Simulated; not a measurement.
# In2Bi4S8Br2, PBE: a self-consistent calculation at fixed positions

Program: an electronic-structure code (development build), plane waves with its own PAW datasets. The cell is a known structure type with other elements put in, then strained and with its atoms displaced. It was generated, and needn't be a real material.

## Input

Lengths are in Å, energies in eV and positions fractional. Keys for the starting density, mixing and convergence are left out.

```yaml
crystal:
  lattice:
    - [0.060787, 3.898593, 0.058744]
    - [9.90169, -1.791541, -0.070415]
    - [-4.475417, 1.722534, -10.160602]
  atoms:
    - { symbol: In, position: [0.414591, 0.115732, 0.417829] }
    - { symbol: In, position: [0.69416, 0.877544, 0.560951] }
    - { symbol: Bi, position: [0.078277, 0.301894, 0.222902] }
    - { symbol: Bi, position: [0.973083, 0.682163, 0.780985] }
    - { symbol: Bi, position: [0.352951, 0.71059, 0.067845] }
    - { symbol: Bi, position: [0.620441, 0.305045, 0.885447] }
    - { symbol: S, position: [0.145184, 0.067492, 0.621232] }
    - { symbol: S, position: [0.734197, 0.902472, 0.367895] }
    - { symbol: S, position: [0.735027, 0.516652, 0.167418] }
    - { symbol: S, position: [0.335858, 0.504773, 0.86396] }
    - { symbol: S, position: [0.493613, 0.164682, 0.222464] }
    - { symbol: S, position: [0.498543, 0.862153, 0.803712] }
    - { symbol: S, position: [0.169022, 0.137061, 0.975425] }
    - { symbol: S, position: [0.869931, 0.834116, 0.030697] }
    - { symbol: Br, position: [0.944684, 0.329908, 0.536507] }
    - { symbol: Br, position: [0.120076, 0.656009, 0.439801] }
kpoints:
  mp_grid: { grid: [5, 2, 2], shift: [0.0, 0.0, 0.5] }
magnetization:
  spin_polarized: false
scf:
  occupations: { method: fermi_dirac }
  lower_state_search: "off"
hamiltonian:
  pseudopotentials: { kind: paw }
  xc: pbe
basis:
  ecutwfc: 420
```

## Result

- Free energy: -73566.0109 eV per cell, -4597.8757 eV per atom (its zero depends on the PAW datasets)
- Energy extrapolated to zero smearing: -73566.0057 eV per cell
- Valence electrons: 148
- k-points at the start of the run: 10
- Spin: not polarised

Electrons near each atom are the smooth valence density's integral over a sphere (radii in Å: In 1.40, Bi 1.40, S 1.32, Br 1.40). The spheres may overlap, only waves up to 11 Å⁻¹ are summed, and the values aren't ionic charges.

| Atom | Electrons |
|---|---|
| In 1 | 11.46 |
| In 2 | 11.60 |
| Bi 3 | 12.93 |
| Bi 4 | 12.78 |
| Bi 5 | 13.01 |
| Bi 6 | 12.63 |
| S 7 | 5.38 |
| S 8 | 5.43 |
| S 9 | 5.10 |
| S 10 | 5.49 |
| S 11 | 5.65 |
| S 12 | 5.30 |
| S 13 | 5.23 |
| S 14 | 5.56 |
| Br 15 | 6.09 |
| Br 16 | 6.05 |

Long-wave Fourier components of the smooth valence density, as its integral over the cell times exp(-iG·r), in electrons:

| h k l | d, Å | Re | Im |
|---|---|---|---|
| 0 0 1 | 10.205 | 6.42 | -0.47 |
| 0 1 0 | 9.099 | 4.21 | 1.65 |
| 0 1 -1 | 8.749 | -5.44 | 5.25 |
| 0 1 1 | 5.745 | -36.4 | 1.07 |
| 0 1 -2 | 5.484 | 1.71 | 9.74 |
| 0 0 2 | 5.103 | 6.38 | 7.68 |
| 0 2 -1 | 4.958 | -12.0 | -3.07 |
| 0 2 0 | 4.550 | -29.3 | -0.59 |
| 0 2 -2 | 4.375 | -3.72 | 1.12 |
| 0 1 2 | 3.843 | 23.1 | 5.53 |
| 1 0 0 | 3.837 | -2.05 | -1.04 |
| 1 -1 1 | 3.769 | 12.4 | -3.19 |
| 0 1 -3 | 3.710 | -18.0 | 6.27 |
| 1 -1 0 | 3.697 | -6.34 | -0.58 |

This state isn't known to be the ground state.
